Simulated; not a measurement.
# Sn2Ca6H4, PBE: a self-consistent calculation at fixed positions

Program: an electronic-structure code (development build), plane waves with its own PAW datasets. The cell is a slab in vacuum. It was generated, and needn't be a real material.

## Input

Lengths are in Å, energies in eV and positions fractional. Keys for the starting density, mixing and convergence are left out.

```yaml
crystal:
  lattice:
    - [7.069441, 0.0, 0.0]
    - [0.087566, -5.062567, 0.0]
    - [0.0, 0.0, 16.823705]
  atoms:
    - { symbol: Sn, position: [0.443044, 0.725393, 0.342545] }
    - { symbol: Sn, position: [0.209409, 0.243231, 0.073859] }
    - { symbol: Ca, position: [0.090033, 0.727184, 0.171483] }
    - { symbol: Ca, position: [0.734444, 0.306539, 0.240288] }
    - { symbol: Ca, position: [0.511121, 0.803275, 0.124469] }
    - { symbol: Ca, position: [0.265011, 0.262102, 0.290353] }
    - { symbol: Ca, position: [0.801146, 0.259261, 0.045914] }
    - { symbol: Ca, position: [0.935126, 0.739355, 0.377011] }
    - { symbol: H, position: [0.000778, 0.060747, 0.272092] }
    - { symbol: H, position: [0.777386, 0.523188, 0.1404] }
    - { symbol: H, position: [0.783039, 0.026071, 0.146352] }
    - { symbol: H, position: [0.983518, 0.532592, 0.280639] }
kpoints:
  mp_grid: { grid: [3, 4, 1], shift: [0.0, 0.0, 0.0] }
magnetization:
  spin_polarized: false
scf:
  occupations: { method: fermi_dirac }
  lower_state_search: "off"
hamiltonian:
  pseudopotentials: { kind: paw }
  xc: pbe
basis:
  ecutwfc: 420
```

## Result

- Free energy: -23015.2262 eV per cell, -1917.9355 eV per atom (its zero depends on the PAW datasets)
- Energy extrapolated to zero smearing: -23015.1607 eV per cell
- Valence electrons: 92
- k-points at the start of the run: 7
- Spin: not polarised

Electrons near each atom are the smooth valence density's integral over a sphere (radii in Å: Sn 1.40, Ca 1.40, H 0.66). The spheres may overlap, only waves up to 11 Å⁻¹ are summed, and the values aren't ionic charges.

| Atom | Electrons |
|---|---|
| Sn 1 | 12.26 |
| Sn 2 | 12.28 |
| Ca 3 | 8.49 |
| Ca 4 | 8.53 |
| Ca 5 | 8.44 |
| Ca 6 | 8.53 |
| Ca 7 | 8.51 |
| Ca 8 | 8.40 |
| H 9 | 0.65 |
| H 10 | 0.70 |
| H 11 | 0.69 |
| H 12 | 0.71 |

Long-wave Fourier components of the smooth valence density, as its integral over the cell times exp(-iG·r), in electrons:

| h k l | d, Å | Re | Im |
|---|---|---|---|
| 0 0 1 | 16.824 | 17.7 | -65.4 |
| 0 0 2 | 8.412 | -13.9 | -9.01 |
| 1 0 0 | 7.068 | 1.13 | -7.43 |
| 1 0 1 | 6.517 | -2.14 | 0.01 |
| 1 0 -1 | 6.517 | 9.97 | -2.36 |
| 0 0 3 | 5.608 | 14.0 | -16.0 |
| 1 0 2 | 5.412 | 3.37 | -2.55 |
| 1 0 -2 | 5.412 | 4.56 | 6.19 |
| 0 1 0 | 5.063 | -4.13 | -0.42 |
| 0 1 1 | 4.848 | 6.92 | -14.5 |
| 0 1 -1 | 4.848 | -1.78 | -22.7 |
| 1 0 3 | 4.393 | -7.87 | -5.02 |
| 1 0 -3 | 4.393 | -0.21 | -2.21 |
| 0 1 2 | 4.338 | -9.92 | -10.9 |

This state isn't known to be the ground state.
